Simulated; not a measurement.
# K2CoO5HW, PBE +U: a self-consistent calculation at fixed positions

Program: an electronic-structure code (development build), plane waves with its own PAW datasets. The cell is a crystal's, with a point defect. It was generated, and needn't be a real material.

## Input

Lengths are in Å, energies in eV and positions fractional. Keys for the starting density, mixing and convergence are left out.

```yaml
crystal:
  lattice:
    - [-0.013204, 4.01287, 3.991966]
    - [4.015829, -0.033569, 4.012331]
    - [3.992131, 4.009538, -0.009871]
  atoms:
    - { symbol: K, position: [0.256211, 0.205018, 0.276802] }
    - { symbol: K, position: [0.757167, 0.75729, 0.761985] }
    - { symbol: Co, position: [0.95361, 0.00386, 0.034154] }
    - { symbol: O, position: [0.800984, 0.206895, 0.255836] }
    - { symbol: O, position: [0.280309, 0.734805, 0.244618] }
    - { symbol: O, position: [0.264683, 0.759779, 0.752434] }
    - { symbol: O, position: [0.748657, 0.244588, 0.717194] }
    - { symbol: O, position: [0.248512, 0.23543, 0.744321] }
    - { symbol: H, position: [0.731875, 0.779623, 0.272629] }
    - { symbol: W, position: [0.553258, 0.530144, 0.444444] }
kpoints:
  mp_grid: { grid: [4, 4, 4], shift: [0.5, 0.5, 0.5] }
magnetization:
  spin_polarized: true
scf:
  occupations: { method: fermi_dirac }
hamiltonian:
  pseudopotentials: { kind: paw }
  xc: pbe
  hubbard:
    projectors: all-electron-ortho-atomic
    sites:
      - { species: Co, l: d, u: 4.06, j: 0.95 }
      - { species: W, l: d, u: 3.24, j: 0.82 }
    double_counting: amf
basis:
  ecutwfc: 420
```

## Result

- Free energy: -21439.0319 eV per cell, -2143.9032 eV per atom (its zero depends on the PAW datasets)
- Energy extrapolated to zero smearing: -21438.9861 eV per cell
- Valence electrons: 80
- k-points at the start of the run: 32
- Spin: collinear
- Total spin moment of the cell: about 0.0 μB

Electrons near each atom are the smooth valence density's integral over a sphere (radii in Å: K 1.40, Co 1.39, O 0.95, H 0.66, W 1.40). The spheres may overlap, only waves up to 11 Å⁻¹ are summed, and the values aren't ionic charges. The spin moments are the program's own, from other spheres that don't overlap.

| Atom | Electrons | Spin moment, μB |
|---|---|---|
| K 1 | 7.94 | 0.00 |
| K 2 | 7.91 | 0.00 |
| Co 3 | 16.83 | -0.47 |
| O 4 | 5.70 | 0.12 |
| O 5 | 5.63 | -0.01 |
| O 6 | 5.53 | 0.17 |
| O 7 | 5.65 | 0.03 |
| O 8 | 5.45 | 0.51 |
| H 9 | 0.75 | 0.00 |
| W 10 | 12.58 | -0.12 |

Long-wave Fourier components of the smooth valence density, as its integral over the cell times exp(-iG·r), in electrons:

| h k l | d, Å | Re | Im |
|---|---|---|---|
| 0 1 0 | 4.666 | 8.89 | -2.56 |
| 1 0 0 | 4.635 | 4.45 | 2.72 |
| 0 0 1 | 4.630 | 2.68 | -1.96 |
| 1 1 1 | 4.615 | 2.63 | -2.10 |
| 1 0 1 | 4.028 | 16.4 | 0.82 |
| 0 1 1 | 4.010 | 15.9 | -0.35 |
| 1 1 0 | 4.007 | 23.5 | -3.67 |
| 1 -1 0 | 2.855 | 16.1 | 5.05 |
| 0 1 -1 | 2.851 | 21.6 | 2.47 |
| 1 2 1 | 2.838 | 22.5 | -0.58 |
| 1 0 -1 | 2.831 | 20.1 | 2.03 |
| 2 1 1 | 2.830 | 21.4 | -3.40 |
| 1 1 2 | 2.829 | 16.1 | -2.37 |
| 1 -1 1 | 2.438 | 8.04 | 2.77 |

This state isn't known to be the ground state.
